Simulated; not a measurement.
# C2H6, a composed functional: a self-consistent calculation at fixed positions

Program: an electronic-structure code (development build), plane waves with its own PAW datasets. The system is an isolated atom, molecule or cluster in a periodic box.

## Input

Lengths are in Å, energies in eV and positions fractional. Keys for the starting density, mixing and convergence are left out.

```yaml
crystal:
  lattice:
    - [9.730856, 0.0, 0.0]
    - [0.0, 9.149107, 0.0]
    - [0.0, 0.0, 9.215255]
  atoms:
    - { symbol: C, position: [0.424700459, 0.466506622, 0.494465741] }
    - { symbol: C, position: [0.576691448, 0.497622482, 0.521897078] }
    - { symbol: H, position: [0.411688216, 0.427316457, 0.384742258] }
    - { symbol: H, position: [0.364356233, 0.566734884, 0.506832854] }
    - { symbol: H, position: [0.393350665, 0.387523927, 0.569944656] }
    - { symbol: H, position: [0.635643767, 0.465293179, 0.426789236] }
    - { symbol: H, position: [0.592346472, 0.612476073, 0.535886501] }
    - { symbol: H, position: [0.613718605, 0.436123378, 0.615257742] }
kpoints:
  mp_grid: { grid: [1, 1, 1], shift: [0, 0, 0] }
magnetization:
  spin_polarized: false
scf:
  occupations: { method: fermi_dirac }
hamiltonian:
  pseudopotentials: { kind: paw }
  xc:
    exchange: pbe
    correlation: pbe
    exx: { coeff: 0.291, omega: 0.116 }
basis:
  ecutwfc: 420
```

## Result

- Free energy: -599.1042 eV per cell, -74.8880 eV per atom (its zero depends on the PAW datasets)
- Valence electrons: 14
- k-points at the start of the run: 1
- Spin: not polarised

Electrons near each atom are the smooth valence density's integral over a sphere (radii in Å: C 1.06, H 0.66). The spheres may overlap, only waves up to 11 Å⁻¹ are summed, and the values aren't ionic charges.

| Atom | Electrons |
|---|---|
| C 1 | 4.69 |
| C 2 | 4.67 |
| H 3 | 0.90 |
| H 4 | 0.88 |
| H 5 | 0.94 |
| H 6 | 0.89 |
| H 7 | 0.91 |
| H 8 | 0.88 |

Long-wave Fourier components of the smooth valence density, as its integral over the cell times exp(-iG·r), in electrons:

| h k l | d, Å | Re | Im |
|---|---|---|---|
| 1 0 0 | 9.731 | -11.1 | 0.08 |
| 0 0 1 | 9.215 | -12.6 | 0.62 |
| 0 1 0 | 9.149 | -12.5 | -1.45 |
| 1 0 1 | 6.691 | 9.45 | -0.51 |
| 1 0 -1 | 6.691 | 10.6 | 0.49 |
| 1 1 0 | 6.666 | 9.34 | 1.00 |
| 1 -1 0 | 6.666 | 10.5 | -1.35 |
| 0 1 1 | 6.493 | 11.2 | 0.67 |
| 0 1 -1 | 6.493 | 11.3 | 1.65 |
| 1 1 1 | 5.401 | -7.89 | -0.43 |
| 1 1 -1 | 5.401 | -8.99 | -1.28 |
| 1 -1 1 | 5.401 | -9.05 | 1.41 |
| 1 -1 -1 | 5.401 | -9.94 | 0.66 |
| 2 0 0 | 4.865 | 4.55 | -0.06 |

This state isn't known to be the ground state.
